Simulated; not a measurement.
# HgSnCu2S4, PBE: a self-consistent calculation at fixed positions

Program: an electronic-structure code (development build), plane waves with its own PAW datasets. The cell is disordered. It was generated, and needn't be a real material.

## Input

Lengths are in Å, energies in eV and positions fractional. Keys for the starting density, mixing and convergence are left out.

```yaml
crystal:
  lattice:
    - [5.66288, 0.002418, -0.140373]
    - [1.500058, 6.382454, -0.718839]
    - [0.672733, 0.385403, 5.18302]
  atoms:
    - { symbol: Hg, position: [0.53674, 0.022717, 0.020977] }
    - { symbol: Sn, position: [0.446799, 0.727887, 0.484759] }
    - { symbol: Cu, position: [0.74743, 0.154516, 0.497608] }
    - { symbol: Cu, position: [0.639796, 0.460861, 0.976616] }
    - { symbol: S, position: [0.137232, 0.336333, 0.2713] }
    - { symbol: S, position: [0.03262, 0.080194, 0.924878] }
    - { symbol: S, position: [0.975314, 0.710055, 0.078169] }
    - { symbol: S, position: [0.220472, 0.396954, 0.754213] }
kpoints:
  mp_grid: { grid: [4, 3, 4], shift: [0.0, 0.0, 0.5] }
magnetization:
  spin_polarized: true
scf:
  occupations: { method: fermi_dirac }
hamiltonian:
  pseudopotentials: { kind: paw }
  xc: pbe
basis:
  ecutwfc: 420
```

## Result

- Free energy: -36690.6455 eV per cell, -4586.3307 eV per atom (its zero depends on the PAW datasets)
- Energy extrapolated to zero smearing: -36690.5666 eV per cell
- Valence electrons: 96
- k-points at the start of the run: 24
- Spin: collinear, with every site's spin moment under 0.01 μB

Electrons near each atom are the smooth valence density's integral over a sphere (radii in Å: Hg 1.40, Sn 1.40, Cu 1.40, S 1.32). The spheres may overlap, only waves up to 11 Å⁻¹ are summed, and the values aren't ionic charges.

| Atom | Electrons |
|---|---|
| Hg 1 | 18.49 |
| Sn 2 | 11.90 |
| Cu 3 | 17.93 |
| Cu 4 | 17.98 |
| S 5 | 4.99 |
| S 6 | 5.02 |
| S 7 | 4.98 |
| S 8 | 5.00 |

Long-wave Fourier components of the smooth valence density, as its integral over the cell times exp(-iG·r), in electrons:

| h k l | d, Å | Re | Im |
|---|---|---|---|
| 0 1 0 | 6.415 | 5.37 | -14.4 |
| 1 0 0 | 5.480 | -25.7 | 22.5 |
| 0 0 1 | 5.210 | 12.9 | -1.07 |
| 1 1 0 | 4.747 | 11.3 | -0.52 |
| 0 1 -1 | 4.110 | -8.74 | 2.96 |
| 1 0 1 | 3.998 | -9.06 | 2.47 |
| 0 1 1 | 3.981 | -3.51 | -3.80 |
| 1 -1 0 | 3.757 | -17.1 | 8.97 |
| 1 1 1 | 3.638 | -15.2 | 1.73 |
| 1 0 -1 | 3.586 | -9.13 | 3.01 |
| 1 1 -1 | 3.393 | -16.5 | -9.46 |
| 0 2 0 | 3.207 | 10.6 | -11.5 |
| 1 -1 1 | 3.192 | 11.1 | -26.0 |
| 1 2 0 | 3.100 | -1.79 | 9.48 |

This state isn't known to be the ground state.
